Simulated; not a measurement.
# Li6Ce2Sb4, PBE +U: a self-consistent calculation at fixed positions

Program: an electronic-structure code (development build), plane waves with its own PAW datasets. The cell is a known structure type with other elements put in, at an estimated volume. It was generated, and needn't be a real material.

## Input

Lengths are in Å, energies in eV and positions fractional. Keys for the starting density, mixing and convergence are left out.

```yaml
crystal:
  lattice:
    - [0.0, 8.04981077, 0.0]
    - [4.64756325, 0.0, 0.0]
    - [0.0, 0.0, 7.427362]
  atoms:
    - { symbol: Li, position: [0.33335, 0.99995, 0.647] }
    - { symbol: Li, position: [0.83335, 0.49995, 0.647] }
    - { symbol: Li, position: [0.16665, 0.50005, 0.353] }
    - { symbol: Li, position: [0.66665, 5.0e-05, 0.353] }
    - { symbol: Li, position: [0.0, 0.0, 0.5] }
    - { symbol: Li, position: [0.5, 0.5, 0.5] }
    - { symbol: Ce, position: [0.0, 0.0, 0.0], spin: 1.0 }
    - { symbol: Ce, position: [0.5, 0.5, 0.0], spin: -1.0 }
    - { symbol: Sb, position: [0.33335, 0.99995, 0.25328] }
    - { symbol: Sb, position: [0.83335, 0.49995, 0.25328] }
    - { symbol: Sb, position: [0.16665, 0.50005, 0.74672] }
    - { symbol: Sb, position: [0.66665, 5.0e-05, 0.74672] }
kpoints:
  mp_grid: { grid: [3, 4, 3], shift: [0.5, 0.0, 0.0] }
magnetization:
  spin_polarized: true
scf:
  occupations: { method: fermi_dirac, width: 0.0945 }
hamiltonian:
  pseudopotentials: { kind: paw }
  xc: pbe
  hubbard:
    projectors: all-electron-ortho-atomic
    sites: [{ species: Ce, l: f, u: 4.69, j: 0.7 }]
basis:
  ecutwfc: 420
```

## Result

- Free energy: -40326.2858 eV per cell, -3360.5238 eV per atom (its zero depends on the PAW datasets)
- Energy extrapolated to zero smearing: -40326.2746 eV per cell
- Valence electrons: 102
- k-points at the start of the run: 19
- Spin: collinear
- Total spin moment of the cell: about 0.0 μB

Electrons near each atom are the smooth valence density's integral over a sphere (radii in Å: Li 1.40, Ce 1.40, Sb 1.40). The spheres may overlap, only waves up to 11 Å⁻¹ are summed, and the values aren't ionic charges. The spin moments are the program's own, from other spheres that don't overlap.

| Atom | Electrons | Spin moment, μB |
|---|---|---|
| Li 1 | 2.74 | 0.00 |
| Li 2 | 2.74 | 0.00 |
| Li 3 | 2.74 | 0.00 |
| Li 4 | 2.74 | 0.00 |
| Li 5 | 2.49 | 0.00 |
| Li 6 | 2.49 | 0.00 |
| Ce 7 | 9.25 | 1.02 |
| Ce 8 | 9.25 | -1.02 |
| Sb 9 | 13.23 | 0.00 |
| Sb 10 | 13.23 | 0.00 |
| Sb 11 | 13.23 | 0.00 |
| Sb 12 | 13.23 | 0.00 |

Long-wave Fourier components of the smooth valence density, as its integral over the cell times exp(-iG·r), in electrons:

| h k l | d, Å | Re | Im |
|---|---|---|---|
| 0 0 1 | 7.427 | 7.07 | 0.00 |
| 1 1 0 | 4.025 | -8.68 | 0.00 |
| 1 -1 0 | 4.025 | -8.71 | 0.00 |
| 2 0 0 | 4.025 | -8.67 | 0.00 |
| 0 0 2 | 3.714 | -27.8 | 0.00 |
| 1 1 1 | 3.539 | -19.0 | 0.00 |
| 1 1 -1 | 3.539 | 39.9 | 0.00 |
| 1 -1 1 | 3.539 | -19.0 | 0.00 |
| 1 -1 -1 | 3.539 | 39.9 | 0.00 |
| 2 0 1 | 3.539 | 39.9 | 0.00 |
| 2 0 -1 | 3.539 | -19.0 | 0.00 |
| 1 1 2 | 2.729 | 23.6 | 0.00 |
| 1 1 -2 | 2.729 | 33.1 | 0.00 |
| 1 -1 2 | 2.729 | 23.6 | 0.00 |

This state isn't known to be the ground state. An open f shell has many self-consistent states, and a run often ends in a higher one.
